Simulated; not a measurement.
# Eu8Ge4, PBE +U: a self-consistent calculation at fixed positions

Program: an electronic-structure code (development build), plane waves with its own PAW datasets. The cell is a slab in vacuum. It was generated, and needn't be a real material.

## Input

Lengths are in Å, energies in eV and positions fractional. Keys for the starting density, mixing and convergence are left out.

```yaml
crystal:
  lattice:
    - [8.07174, 0.0, 0.0]
    - [-0.211981, 10.787147, 0.0]
    - [0.0, 0.0, 13.472155]
  atoms:
    - { symbol: Eu, position: [0.009871, 0.412827, 0.147215], spin: 7.0 }
    - { symbol: Eu, position: [0.487441, 0.91469, 0.17083], spin: 7.0 }
    - { symbol: Eu, position: [0.502328, 0.311411, 0.199324], spin: 7.0 }
    - { symbol: Eu, position: [0.963029, 0.789002, 0.189737], spin: 7.0 }
    - { symbol: Ge, position: [0.244778, 0.624975, 0.063341], spin: 0.0 }
    - { symbol: Ge, position: [0.272398, 0.130067, 0.045844], spin: 0.0 }
    - { symbol: Ge, position: [0.749549, 0.07478, 0.26136], spin: 0.0 }
    - { symbol: Ge, position: [0.76233, 0.579233, 0.293216], spin: 0.0 }
    - { symbol: Eu, position: [0.158055, 0.110702, 0.276003], spin: 7.0 }
    - { symbol: Eu, position: [0.335598, 0.602136, 0.289322], spin: 7.0 }
    - { symbol: Eu, position: [0.678638, 0.614667, 0.05198], spin: 7.0 }
    - { symbol: Eu, position: [0.855044, 0.100649, 0.065444], spin: 7.0 }
kpoints:
  mp_grid: { grid: [3, 2, 1], shift: [0.0, 0.5, 0.0] }
magnetization:
  spin_polarized: true
scf:
  occupations: { method: fermi_dirac }
  lower_state_search: "off"
hamiltonian:
  pseudopotentials: { kind: paw }
  xc: pbe
  hubbard:
    projectors: all-electron-ortho-atomic
    sites: [{ species: Eu, l: f, u_eff: 2.48 }]
basis:
  ecutwfc: 420
```

## Result

- Free energy: -87307.2271 eV per cell, -7275.6023 eV per atom (its zero depends on the PAW datasets)
- Energy extrapolated to zero smearing: -87306.9628 eV per cell
- Valence electrons: 192
- k-points at the start of the run: 3
- Spin: collinear
- Total spin moment of the cell: about 59.4 μB

Electrons near each atom are the smooth valence density's integral over a sphere (radii in Å: Eu 1.40, Ge 1.40). The spheres may overlap, only waves up to 11 Å⁻¹ are summed, and the values aren't ionic charges. The spin moments are the program's own, from other spheres that don't overlap.

| Atom | Electrons | Spin moment, μB |
|---|---|---|
| Eu 1 | 14.80 | 6.97 |
| Eu 2 | 14.79 | 6.92 |
| Eu 3 | 14.77 | 7.03 |
| Eu 4 | 14.81 | 6.95 |
| Ge 5 | 12.62 | 0.02 |
| Ge 6 | 12.58 | 0.14 |
| Ge 7 | 12.78 | 0.01 |
| Ge 8 | 12.62 | -0.01 |
| Eu 9 | 14.82 | 7.03 |
| Eu 10 | 14.81 | 7.00 |
| Eu 11 | 14.79 | 7.07 |
| Eu 12 | 14.85 | 6.87 |

Long-wave Fourier components of the smooth valence density, as its integral over the cell times exp(-iG·r), in electrons:

| h k l | d, Å | Re | Im |
|---|---|---|---|
| 0 0 1 | 13.472 | 73.9 | -138 |
| 0 1 0 | 10.787 | -1.82 | 0.99 |
| 0 1 1 | 8.421 | 2.54 | -0.84 |
| 0 1 -1 | 8.421 | 1.18 | -1.75 |
| 1 0 0 | 8.070 | 2.47 | 1.63 |
| 1 0 1 | 6.923 | 6.83 | -1.56 |
| 1 0 -1 | 6.923 | 0.60 | 0.38 |
| 0 0 2 | 6.736 | -44.2 | -61.8 |
| 1 -1 0 | 6.524 | 11.1 | 5.79 |
| 1 1 0 | 6.402 | -0.14 | -3.30 |
| 1 -1 1 | 5.872 | 1.92 | 0.14 |
| 1 -1 -1 | 5.872 | -1.98 | 9.57 |
| 1 1 1 | 5.782 | -1.59 | -3.24 |
| 1 1 -1 | 5.782 | -9.82 | -3.30 |

This state isn't known to be the ground state.
